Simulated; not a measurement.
# Cl6Ge2N2, PBE: a self-consistent calculation at fixed positions

Program: an electronic-structure code (development build), plane waves with its own PAW datasets. The cell is a known structure type with other elements put in, at an estimated volume. It was generated, and needn't be a real material.

## Input

Lengths are in Å, energies in eV and positions fractional. Keys for the starting density, mixing and convergence are left out.

```yaml
crystal:
  lattice:
    - [6.498644, 0.0, 0.0]
    - [0.0, 6.498644, 0.0]
    - [0.0, 0.0, 4.850709]
  atoms:
    - { symbol: Cl, position: [0.2041, 0.7041, 0.0655] }
    - { symbol: Cl, position: [0.7041, 0.7959, 0.9345] }
    - { symbol: Cl, position: [0.7959, 0.2959, 0.0655] }
    - { symbol: Cl, position: [0.2959, 0.2041, 0.9345] }
    - { symbol: Ge, position: [0.0, 0.5, 0.548] }
    - { symbol: Ge, position: [0.5, 0.0, 0.452] }
    - { symbol: Cl, position: [0.0, 0.0, 0.5] }
    - { symbol: Cl, position: [0.5, 0.5, 0.5] }
    - { symbol: "N", position: [0.0, 0.0, 0.0] }
    - { symbol: "N", position: [0.5, 0.5, 0.0] }
kpoints:
  mp_grid: { grid: [3, 3, 4], shift: [0.0, 0.0, 0.0] }
magnetization:
  spin_polarized: false
scf:
  occupations: { method: fermi_dirac }
  lower_state_search: "off"
hamiltonian:
  pseudopotentials: { kind: paw }
  xc: pbe
basis:
  ecutwfc: 420
```

## Result

- Free energy: -15826.4022 eV per cell, -1582.6402 eV per atom (its zero depends on the PAW datasets)
- Energy extrapolated to zero smearing: -15826.2959 eV per cell
- Valence electrons: 80
- k-points at the start of the run: 9
- Spin: not polarised

Electrons near each atom are the smooth valence density's integral over a sphere (radii in Å: Cl 1.28, Ge 1.40, N 1.02). The spheres may overlap, only waves up to 11 Å⁻¹ are summed, and the values aren't ionic charges.

| Atom | Electrons |
|---|---|
| Cl 1 | 6.07 |
| Cl 2 | 6.07 |
| Cl 3 | 6.07 |
| Cl 4 | 6.07 |
| Ge 5 | 12.02 |
| Ge 6 | 12.02 |
| Cl 7 | 6.04 |
| Cl 8 | 6.04 |
| N 9 | 4.22 |
| N 10 | 4.22 |

Long-wave Fourier components of the smooth valence density, as its integral over the cell times exp(-iG·r), in electrons:

| h k l | d, Å | Re | Im |
|---|---|---|---|
| 0 0 1 | 4.851 | -4.62 | 0.00 |
| 1 1 0 | 4.595 | -5.73 | 0.00 |
| 1 -1 0 | 4.595 | -5.73 | 0.00 |
| 0 1 1 | 3.887 | 0.00 | -4.23 |
| 0 1 -1 | 3.887 | 0.00 | 4.23 |
| 1 0 1 | 3.887 | 0.00 | 4.23 |
| 1 0 -1 | 3.887 | 0.00 | -4.23 |
| 1 1 1 | 3.336 | 16.8 | -5.85 |
| 1 1 -1 | 3.336 | 16.8 | 5.85 |
| 1 -1 1 | 3.336 | 16.8 | 5.85 |
| 1 -1 -1 | 3.336 | 16.8 | -5.85 |
| 0 2 0 | 3.249 | 21.3 | 0.00 |
| 2 0 0 | 3.249 | 21.3 | 0.00 |
| 1 2 0 | 2.906 | -6.95 | 0.00 |

This state isn't known to be the ground state.
